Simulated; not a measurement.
# Co2Sc6C8, PBE: a self-consistent calculation at fixed positions

Program: an electronic-structure code (development build), plane waves with its own PAW datasets. The cell is a slab in vacuum. It was generated, and needn't be a real material.

## Input

Lengths are in Å, energies in eV and positions fractional. Keys for the starting density, mixing and convergence are left out.

```yaml
crystal:
  lattice:
    - [5.287963, 0.0, 0.0]
    - [3.156732, 5.906697, 0.0]
    - [0.0, 0.0, 17.300764]
  atoms:
    - { symbol: Co, position: [0.336953, 0.983822, 0.128556] }
    - { symbol: Co, position: [0.981556, 0.961231, 0.281678] }
    - { symbol: Sc, position: [0.871544, 0.981015, 0.126373] }
    - { symbol: Sc, position: [0.480421, 0.980129, 0.276785] }
    - { symbol: Sc, position: [0.40827, 0.605142, 0.207122] }
    - { symbol: Sc, position: [0.964314, 0.370309, 0.207119] }
    - { symbol: Sc, position: [0.328607, 0.396831, 0.05168] }
    - { symbol: Sc, position: [0.751433, 0.61005, 0.04981] }
    - { symbol: C, position: [0.67312, 0.751796, 0.184152] }
    - { symbol: C, position: [0.915274, 0.725993, 0.229092] }
    - { symbol: C, position: [0.653001, 0.219198, 0.226641] }
    - { symbol: C, position: [0.439135, 0.223172, 0.17667] }
    - { symbol: C, position: [0.271706, 0.751777, 0.078949] }
    - { symbol: C, position: [0.056127, 0.749996, 0.027428] }
    - { symbol: C, position: [0.836872, 0.241392, 0.031369] }
    - { symbol: C, position: [0.024566, 0.239019, 0.07277] }
kpoints:
  mp_grid: { grid: [4, 3, 1], shift: [0.5, 0.5, 0.0] }
magnetization:
  spin_polarized: false
scf:
  occupations: { method: fermi_dirac }
  lower_state_search: "off"
hamiltonian:
  pseudopotentials: { kind: paw }
  xc: pbe
basis:
  ecutwfc: 420
```

## Result

- Free energy: -25070.8467 eV per cell, -1566.9279 eV per atom (its zero depends on the PAW datasets)
- Energy extrapolated to zero smearing: -25070.6422 eV per cell
- Valence electrons: 132
- k-points at the start of the run: 6
- Spin: not polarised

Electrons near each atom are the smooth valence density's integral over a sphere (radii in Å: Co 1.39, Sc 1.40, C 1.06). The spheres may overlap, only waves up to 11 Å⁻¹ are summed, and the values aren't ionic charges.

| Atom | Electrons |
|---|---|
| Co 1 | 17.57 |
| Co 2 | 16.85 |
| Sc 3 | 10.27 |
| Sc 4 | 9.97 |
| Sc 5 | 10.03 |
| Sc 6 | 9.93 |
| Sc 7 | 9.87 |
| Sc 8 | 9.89 |
| C 9 | 4.32 |
| C 10 | 4.11 |
| C 11 | 4.16 |
| C 12 | 4.19 |
| C 13 | 4.18 |
| C 14 | 4.00 |
| C 15 | 4.38 |
| C 16 | 4.59 |

Long-wave Fourier components of the smooth valence density, as its integral over the cell times exp(-iG·r), in electrons:

| h k l | d, Å | Re | Im |
|---|---|---|---|
| 0 0 1 | 17.301 | 59.4 | -94.5 |
| 0 0 2 | 8.650 | -27.3 | -56.0 |
| 0 1 0 | 5.907 | 22.2 | 7.05 |
| 0 0 3 | 5.767 | -10.8 | -0.48 |
| 0 1 1 | 5.590 | 2.28 | -23.7 |
| 0 1 -1 | 5.590 | -9.60 | 25.4 |
| 1 1 0 | 4.974 | 4.77 | -5.61 |
| 0 1 2 | 4.878 | -22.2 | -4.98 |
| 0 1 -2 | 4.878 | -22.5 | -2.48 |
| 1 1 1 | 4.780 | -7.25 | -10.8 |
| 1 1 -1 | 4.780 | 1.54 | -1.22 |
| 1 0 0 | 4.664 | 5.96 | -3.71 |
| 1 0 1 | 4.503 | -3.12 | -8.42 |
| 1 0 -1 | 4.503 | 1.37 | -1.12 |

This state isn't known to be the ground state.
